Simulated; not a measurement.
# Ce2Se6Zn2, PBE: a self-consistent calculation at fixed positions

Program: an electronic-structure code (development build), plane waves with its own PAW datasets. The cell is a known structure type with other elements put in, then strained and with its atoms displaced. It was generated, and needn't be a real material.

## Input

Lengths are in Å, energies in eV and positions fractional. Keys for the starting density, mixing and convergence are left out.

```yaml
crystal:
  lattice:
    - [4.04334, 0.056125, -0.027527]
    - [1.932582, -6.604425, -0.014748]
    - [0.063438, -0.001429, -9.563424]
  atoms:
    - { symbol: Ce, position: [0.762008, 0.480147, 0.747597] }
    - { symbol: Ce, position: [0.250022, 0.512154, 0.239628] }
    - { symbol: Se, position: [0.043983, 0.833812, 0.746655] }
    - { symbol: Se, position: [0.943038, 0.167612, 0.256069] }
    - { symbol: Zn, position: [0.023343, 0.988565, 0.997872] }
    - { symbol: Zn, position: [0.012796, 0.013123, 0.486912] }
    - { symbol: Se, position: [0.365632, 0.306241, 0.936052] }
    - { symbol: Se, position: [0.614388, 0.70326, 0.444936] }
    - { symbol: Se, position: [0.649612, 0.727356, 0.054667] }
    - { symbol: Se, position: [0.3497, 0.290992, 0.556065] }
kpoints:
  mp_grid: { grid: [5, 3, 2], shift: [0.5, 0.5, 0.5] }
magnetization:
  spin_polarized: false
scf:
  occupations: { method: fermi_dirac }
  lower_state_search: "off"
hamiltonian:
  pseudopotentials: { kind: paw }
  xc: pbe
basis:
  ecutwfc: 420
```

## Result

- Free energy: -52614.4709 eV per cell, -5261.4471 eV per atom (its zero depends on the PAW datasets)
- Energy extrapolated to zero smearing: -52614.3653 eV per cell
- Valence electrons: 144
- k-points at the start of the run: 15
- Spin: not polarised

Electrons near each atom are the smooth valence density's integral over a sphere (radii in Å: Ce 1.40, Se 1.40, Zn 1.40). The spheres may overlap, only waves up to 11 Å⁻¹ are summed, and the values aren't ionic charges.

| Atom | Electrons |
|---|---|
| Ce 1 | 9.21 |
| Ce 2 | 9.19 |
| Se 3 | 14.92 |
| Se 4 | 14.99 |
| Zn 5 | 10.92 |
| Zn 6 | 10.98 |
| Se 7 | 14.97 |
| Se 8 | 14.90 |
| Se 9 | 14.97 |
| Se 10 | 14.95 |

Long-wave Fourier components of the smooth valence density, as its integral over the cell times exp(-iG·r), in electrons:

| h k l | d, Å | Re | Im |
|---|---|---|---|
| 0 0 1 | 9.563 | -0.62 | 0.18 |
| 0 1 0 | 6.631 | 2.39 | -0.02 |
| 0 1 1 | 5.450 | -3.65 | 1.25 |
| 0 1 -1 | 5.447 | 3.73 | 4.62 |
| 0 0 2 | 4.781 | 18.1 | 2.21 |
| 1 0 0 | 3.896 | 10.4 | -2.35 |
| 0 1 2 | 3.879 | 11.5 | 2.45 |
| 0 1 -2 | 3.877 | 6.96 | 0.94 |
| 1 1 0 | 3.837 | 9.96 | -0.99 |
| 1 0 1 | 3.624 | 9.11 | 1.46 |
| 1 0 -1 | 3.592 | -8.39 | 1.39 |
| 1 1 1 | 3.577 | -20.5 | 3.21 |
| 1 1 -1 | 3.545 | 16.7 | 6.46 |
| 0 2 0 | 3.315 | -23.5 | 3.99 |

This state isn't known to be the ground state.
